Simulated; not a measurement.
# Yb2B2O6, r2SCAN: a self-consistent calculation at fixed positions

Program: an electronic-structure code (development build), plane waves with its own PAW datasets. The cell is a slab in vacuum. It was generated, and needn't be a real material.

## Input

Lengths are in Å, energies in eV and positions fractional. Keys for the starting density, mixing and convergence are left out.

```yaml
crystal:
  lattice:
    - [4.878265, 0.0, 0.0]
    - [0.009131, 7.896647, 0.0]
    - [0.0, 0.0, 13.610722]
  atoms:
    - { symbol: Yb, position: [0.421862, 0.653879, 0.180723] }
    - { symbol: Yb, position: [0.459302, 0.17352, 0.190772] }
    - { symbol: B, position: [0.917598, 0.425221, 0.187349] }
    - { symbol: B, position: [0.980682, 0.939015, 0.178129] }
    - { symbol: O, position: [0.583057, 0.710172, 0.02219] }
    - { symbol: O, position: [0.07008, 0.512455, 0.129384] }
    - { symbol: O, position: [0.642252, 0.414607, 0.178025] }
    - { symbol: O, position: [0.808649, 0.024306, 0.121807] }
    - { symbol: O, position: [0.269945, 0.199209, 0.02793] }
    - { symbol: O, position: [0.216076, 0.914916, 0.194037] }
kpoints:
  mp_grid: { grid: [4, 3, 1], shift: [0.0, 0.5, 0.0] }
magnetization:
  spin_polarized: false
scf:
  occupations: { method: fermi_dirac }
  lower_state_search: standard
hamiltonian:
  pseudopotentials: { kind: paw }
  xc: r2scan
basis:
  ecutwfc: 500
```

## Result

- Free energy: -31332.6636 eV per cell, -3133.2664 eV per atom (its zero depends on the PAW datasets)
- Energy extrapolated to zero smearing: -31332.3813 eV per cell
- Valence electrons: 90
- k-points at the start of the run: 7
- Spin: not polarised

Electrons near each atom are the smooth valence density's integral over a sphere (radii in Å: Yb 1.40, B 1.15, O 0.95). The spheres may overlap, only waves up to 11 Å⁻¹ are summed, and the values aren't ionic charges.

| Atom | Electrons |
|---|---|
| Yb 1 | 22.13 |
| Yb 2 | 22.09 |
| B 3 | 4.75 |
| B 4 | 5.43 |
| O 5 | 5.29 |
| O 6 | 5.87 |
| O 7 | 5.94 |
| O 8 | 5.79 |
| O 9 | 5.27 |
| O 10 | 6.06 |

Long-wave Fourier components of the smooth valence density, as the integral over the cell of the density times exp(-iG·r), in electrons:

| h k l | d, Å | Re | Im |
|---|---|---|---|
| 0 0 1 | 13.611 | 45.9 | -68.9 |
| 0 1 0 | 7.897 | -2.00 | -2.03 |
| 0 1 1 | 6.830 | -3.70 | 1.86 |
| 0 1 -1 | 6.830 | 1.06 | -1.74 |
| 0 0 2 | 6.805 | -29.9 | -58.2 |
| 0 1 2 | 5.155 | 0.24 | 5.28 |
| 0 1 -2 | 5.155 | 1.47 | -0.21 |
| 1 0 0 | 4.878 | -34.2 | -14.4 |
| 1 0 1 | 4.592 | -26.5 | 22.3 |
| 1 0 -1 | 4.592 | -2.56 | -33.9 |
| 0 0 3 | 4.537 | -48.4 | 6.56 |
| 1 1 0 | 4.152 | 4.74 | 0.14 |
| 1 -1 0 | 4.148 | 1.40 | -1.82 |
| 1 1 1 | 3.972 | 1.91 | -10.7 |

This state isn't known to be the ground state.
